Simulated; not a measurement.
# Na4I2Pb2, HSE06: a self-consistent calculation at fixed positions

Program: an electronic-structure code (development build), plane waves with its own PAW datasets. The cell is a known structure type with other elements put in, at an estimated volume. It was generated, and needn't be a real material.

## Input

Lengths are in Å, energies in eV and positions fractional. Keys for the starting density, mixing and convergence are left out.

```yaml
crystal:
  lattice:
    - [7.268778, 0.0, 0.0]
    - [0.0, 4.457687, 0.0]
    - [4.0e-05, 0.0, 7.515716]
  atoms:
    - { symbol: Na, position: [0.53302, 0.0, 0.74363] }
    - { symbol: Na, position: [0.99824, 0.5, 0.75634] }
    - { symbol: Na, position: [0.53302, 0.0, 0.25638] }
    - { symbol: Na, position: [0.99824, 0.5, 0.24366] }
    - { symbol: I, position: [0.17386, 0.0, 0.5] }
    - { symbol: I, position: [0.357, 0.5, 0.0] }
    - { symbol: Pb, position: [0.68091, 0.5, 0.5] }
    - { symbol: Pb, position: [0.85072, 0.0, 0.0] }
kpoints:
  mp_grid: { grid: [2, 2, 1], shift: [0, 0, 0] }
magnetization:
  spin_polarized: false
scf:
  occupations: { method: gaussian, width: 0.0914 }
hamiltonian:
  pseudopotentials: { kind: paw }
  xc: hse06
basis:
  ecutwfc: 420
```

## Result

The hybrid ran on the mesh above. Its free energy and density were then corrected to a 3×4×3 mesh, by adding the change that a PBE run showed between the two meshes.

- Free energy: -44803.8116 eV per cell, -5600.4765 eV per atom (its zero depends on the PAW datasets)
- Valence electrons: 98
- k-points at the start of the run: 4
- Spin: not polarised

Electrons near each atom are the smooth valence density's integral over a sphere (radii in Å: Na 1.40, I 1.40, Pb 1.40). The spheres may overlap, only waves up to 11 Å⁻¹ are summed, and the values aren't ionic charges.

| Atom | Electrons |
|---|---|
| Na 1 | 8.32 |
| Na 2 | 8.32 |
| Na 3 | 8.32 |
| Na 4 | 8.32 |
| I 5 | 15.14 |
| I 6 | 15.14 |
| Pb 7 | 11.98 |
| Pb 8 | 11.98 |

Long-wave Fourier components of the smooth valence density, as its integral over the cell times exp(-iG·r), in electrons:

| h k l | d, Å | Re | Im |
|---|---|---|---|
| 1 0 0 | 7.269 | -0.01 | -0.73 |
| 1 0 1 | 5.225 | -2.78 | 0.24 |
| 1 0 -1 | 5.225 | -2.78 | 0.24 |
| 0 1 1 | 3.834 | -7.21 | 0.00 |
| 0 1 -1 | 3.834 | -7.21 | 0.00 |
| 1 1 0 | 3.800 | -6.16 | 0.61 |
| 1 -1 0 | 3.800 | -6.16 | 0.61 |
| 0 0 2 | 3.758 | 13.2 | 0.00 |
| 2 0 0 | 3.634 | 9.06 | -1.81 |
| 1 1 1 | 3.391 | 3.23 | 32.8 |
| 1 -1 1 | 3.391 | 3.23 | 32.8 |
| 1 1 -1 | 3.391 | 3.23 | 32.8 |
| 1 -1 -1 | 3.391 | 3.23 | 32.8 |
| 1 0 2 | 3.338 | -0.71 | -7.61 |

This state isn't known to be the ground state.
